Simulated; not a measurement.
# Se2, PBE: a self-consistent calculation at fixed positions

Program: an electronic-structure code (development build), plane waves with its own PAW datasets. The system is an isolated atom, molecule or cluster in a periodic box.

## Input

Lengths are in Å, energies in eV and positions fractional. Keys for the starting density, mixing and convergence are left out.

```yaml
crystal:
  lattice:
    - [9.602376, 0.0, 0.0]
    - [0.0, 7.827599, 0.0]
    - [0.0, 0.0, 12.485386]
  atoms:
    - { symbol: Se, position: [0.875505, 0.283442, 0.880353] }
    - { symbol: Se, position: [0.781995, 0.131887, 0.113235] }
kpoints:
  mp_grid: { grid: [1, 1, 1], shift: [0.0, 0.0, 0.0] }
magnetization:
  spin_polarized: false
scf:
  occupations: { method: fermi_dirac }
  lower_state_search: "off"
hamiltonian:
  pseudopotentials: { kind: paw }
  xc: pbe
basis:
  ecutwfc: 420
```

## Result

- Free energy: -10933.5851 eV per cell, -5466.7926 eV per atom (its zero depends on the PAW datasets)
- Energy extrapolated to zero smearing: -10933.4340 eV per cell
- Valence electrons: 32
- k-points at the start of the run: 1
- Spin: not polarised

Electrons near each atom are the smooth valence density's integral over a sphere (radii in Å: Se 1.40). The spheres may overlap, only waves up to 11 Å⁻¹ are summed, and the values aren't ionic charges.

| Atom | Electrons |
|---|---|
| Se 1 | 14.43 |
| Se 2 | 14.43 |

Long-wave Fourier components of the smooth valence density, as its integral over the cell times exp(-iG·r), in electrons:

| h k l | d, Å | Re | Im |
|---|---|---|---|
| 0 0 1 | 12.485 | 23.2 | 0.47 |
| 1 0 0 | 9.602 | 13.9 | 25.7 |
| 0 1 0 | 7.828 | 6.97 | -25.6 |
| 1 0 1 | 7.612 | 12.3 | 23.9 |
| 1 0 -1 | 7.612 | 7.64 | 13.5 |
| 0 1 1 | 6.632 | 7.91 | -26.9 |
| 0 1 -1 | 6.632 | 2.54 | -10.1 |
| 0 0 2 | 6.243 | 3.23 | 0.13 |
| 1 1 0 | 6.067 | 20.0 | -4.65 |
| 1 -1 0 | 6.067 | -20.3 | 19.3 |
| 1 1 1 | 5.457 | 27.1 | -5.74 |
| 1 1 -1 | 5.457 | 2.00 | -0.51 |
| 1 -1 1 | 5.457 | -12.6 | 11.5 |
| 1 -1 -1 | 5.457 | -16.8 | 16.7 |

This state isn't known to be the ground state.
